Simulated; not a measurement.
# CsMn3P2SrO3, a composed functional: a self-consistent calculation at fixed positions

Program: an electronic-structure code (development build), plane waves with its own PAW datasets. The cell is a stack of two films. It was generated, and needn't be a real material.

## Input

Lengths are in Å, energies in eV and positions fractional. Keys for the starting density, mixing and convergence are left out.

```yaml
crystal:
  lattice:
    - [6.404784, -0.031087, 0.023647]
    - [0.555043, -3.717426, -0.005243]
    - [0.027161, 0.013971, 7.541514]
  atoms:
    - { symbol: Cs, position: [0.795059, 0.090287, 0.306217] }
    - { symbol: Mn, position: [0.241721, 0.373909, 0.1533] }
    - { symbol: Mn, position: [0.335298, 0.800014, 0.470199] }
    - { symbol: P, position: [0.16752, 0.410153, 0.521025] }
    - { symbol: P, position: [0.428561, 0.754666, 0.108273] }
    - { symbol: Sr, position: [0.910029, 0.194268, 0.851653] }
    - { symbol: Mn, position: [0.382472, 0.68553, 0.86824] }
    - { symbol: O, position: [0.429618, 0.141941, 0.855892] }
    - { symbol: O, position: [0.162167, 0.656578, 0.706418] }
    - { symbol: O, position: [0.673379, 0.672622, 0.69889] }
kpoints:
  mp_grid: { grid: [3, 5, 3], shift: [0.0, 0.5, 0.0] }
magnetization:
  spin_polarized: false
scf:
  occupations: { method: fermi_dirac }
  lower_state_search: "off"
hamiltonian:
  pseudopotentials: { kind: paw }
  xc: { exchange: r2scan, correlation: pbe }
basis:
  ecutwfc: 500
```

## Result

- Free energy: -24167.7122 eV per cell, -2416.7712 eV per atom (its zero depends on the PAW datasets)
- Energy extrapolated to zero smearing: -24167.5320 eV per cell
- Valence electrons: 92
- k-points at the start of the run: 23
- Spin: not polarised

Electrons near each atom are the smooth valence density's integral over a sphere (radii in Å: Cs 1.40, Mn 1.40, P 1.39, Sr 1.40, O 0.95). The spheres may overlap, only waves up to 11 Å⁻¹ are summed, and the values aren't ionic charges.

| Atom | Electrons |
|---|---|
| Cs 1 | 6.74 |
| Mn 2 | 14.63 |
| Mn 3 | 14.62 |
| P 4 | 5.74 |
| P 5 | 5.77 |
| Sr 6 | 8.02 |
| Mn 7 | 15.83 |
| O 8 | 5.65 |
| O 9 | 5.85 |
| O 10 | 5.51 |

Long-wave Fourier components of the smooth valence density, as its integral over the cell times exp(-iG·r), in electrons:

| h k l | d, Å | Re | Im |
|---|---|---|---|
| 0 0 1 | 7.541 | 5.45 | 9.59 |
| 1 0 0 | 6.330 | -14.2 | -31.0 |
| 1 0 1 | 4.867 | -7.07 | -6.45 |
| 1 0 -1 | 4.830 | -0.36 | 2.37 |
| 0 0 2 | 3.771 | -5.58 | 9.20 |
| 0 1 0 | 3.715 | -7.82 | 11.7 |
| 1 1 0 | 3.441 | 10.2 | -4.82 |
| 0 1 -1 | 3.337 | 7.43 | -10.5 |
| 0 1 1 | 3.327 | -18.8 | -13.1 |
| 1 0 2 | 3.251 | -8.36 | -17.5 |
| 1 0 -2 | 3.228 | -2.30 | -1.08 |
| 2 0 0 | 3.165 | -17.1 | 20.5 |
| 1 1 1 | 3.131 | 5.57 | 13.9 |
| 1 1 -1 | 3.130 | -12.2 | -2.95 |

This state isn't known to be the ground state.
